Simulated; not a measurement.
# HfCl5Rb2Rh, PBE: a self-consistent calculation at fixed positions

Program: an electronic-structure code (development build), plane waves with its own PAW datasets. The cell is a crystal's, with a point defect. It was generated, and needn't be a real material.

## Input

Lengths are in Å, energies in eV and positions fractional. Keys for the starting density, mixing and convergence are left out.

```yaml
crystal:
  lattice:
    - [0.033637, 4.8805, 4.837112]
    - [4.863272, -0.003485, 4.874234]
    - [4.750002, 4.804352, 0.109785]
  atoms:
    - { symbol: Hf, position: [0.744694, 0.242704, 0.238759] }
    - { symbol: Cl, position: [0.23533, 0.743595, 0.228336] }
    - { symbol: Cl, position: [0.240729, 0.77359, 0.763412] }
    - { symbol: Cl, position: [0.763031, 0.243081, 0.76893] }
    - { symbol: Cl, position: [0.254093, 0.206503, 0.777373] }
    - { symbol: Cl, position: [0.737501, 0.785256, 0.238082] }
    - { symbol: Rb, position: [0.249025, 0.257937, 0.221158] }
    - { symbol: Rb, position: [0.766767, 0.727572, 0.75365] }
    - { symbol: Rh, position: [0.990506, 0.002288, 0.982674] }
kpoints:
  mp_grid: { grid: [3, 3, 4], shift: [0.0, 0.0, 0.0] }
magnetization:
  spin_polarized: false
scf:
  occupations: { method: fermi_dirac }
  lower_state_search: "off"
hamiltonian:
  pseudopotentials: { kind: paw }
  xc: pbe
basis:
  ecutwfc: 420
```

## Result

- Free energy: -34061.7005 eV per cell, -3784.6334 eV per atom (its zero depends on the PAW datasets)
- Energy extrapolated to zero smearing: -34061.6491 eV per cell
- Valence electrons: 96
- k-points at the start of the run: 19
- Spin: not polarised

Electrons near each atom are the smooth valence density's integral over a sphere (radii in Å: Hf 1.40, Cl 1.28, Rb 1.40, Rh 1.40). The spheres may overlap, only waves up to 11 Å⁻¹ are summed, and the values aren't ionic charges.

| Atom | Electrons |
|---|---|
| Hf 1 | 23.88 |
| Cl 2 | 6.24 |
| Cl 3 | 6.43 |
| Cl 4 | 6.39 |
| Cl 5 | 6.29 |
| Cl 6 | 6.29 |
| Rb 7 | 7.49 |
| Rb 8 | 7.49 |
| Rh 9 | 17.10 |

Long-wave Fourier components of the smooth valence density, as its integral over the cell times exp(-iG·r), in electrons:

| h k l | d, Å | Re | Im |
|---|---|---|---|
| 0 1 0 | 5.615 | 18.1 | -16.9 |
| 1 1 1 | 5.609 | 21.3 | -14.2 |
| 1 0 0 | 5.556 | 15.4 | 17.4 |
| 0 0 1 | 5.440 | 20.8 | -14.9 |
| 1 0 1 | 4.843 | 28.2 | 3.70 |
| 1 1 0 | 4.799 | 28.3 | 1.85 |
| 0 1 1 | 4.788 | -4.09 | -1.49 |
| 1 2 1 | 3.443 | -0.94 | 0.84 |
| 2 1 1 | 3.436 | 27.6 | 4.98 |
| 1 -1 0 | 3.434 | -2.05 | -0.09 |
| 0 1 -1 | 3.383 | 28.0 | -3.33 |
| 1 1 2 | 3.377 | -1.15 | 0.40 |
| 1 0 -1 | 3.338 | -1.69 | -2.03 |
| 2 0 1 | 2.933 | 2.83 | 16.0 |

This state isn't known to be the ground state.
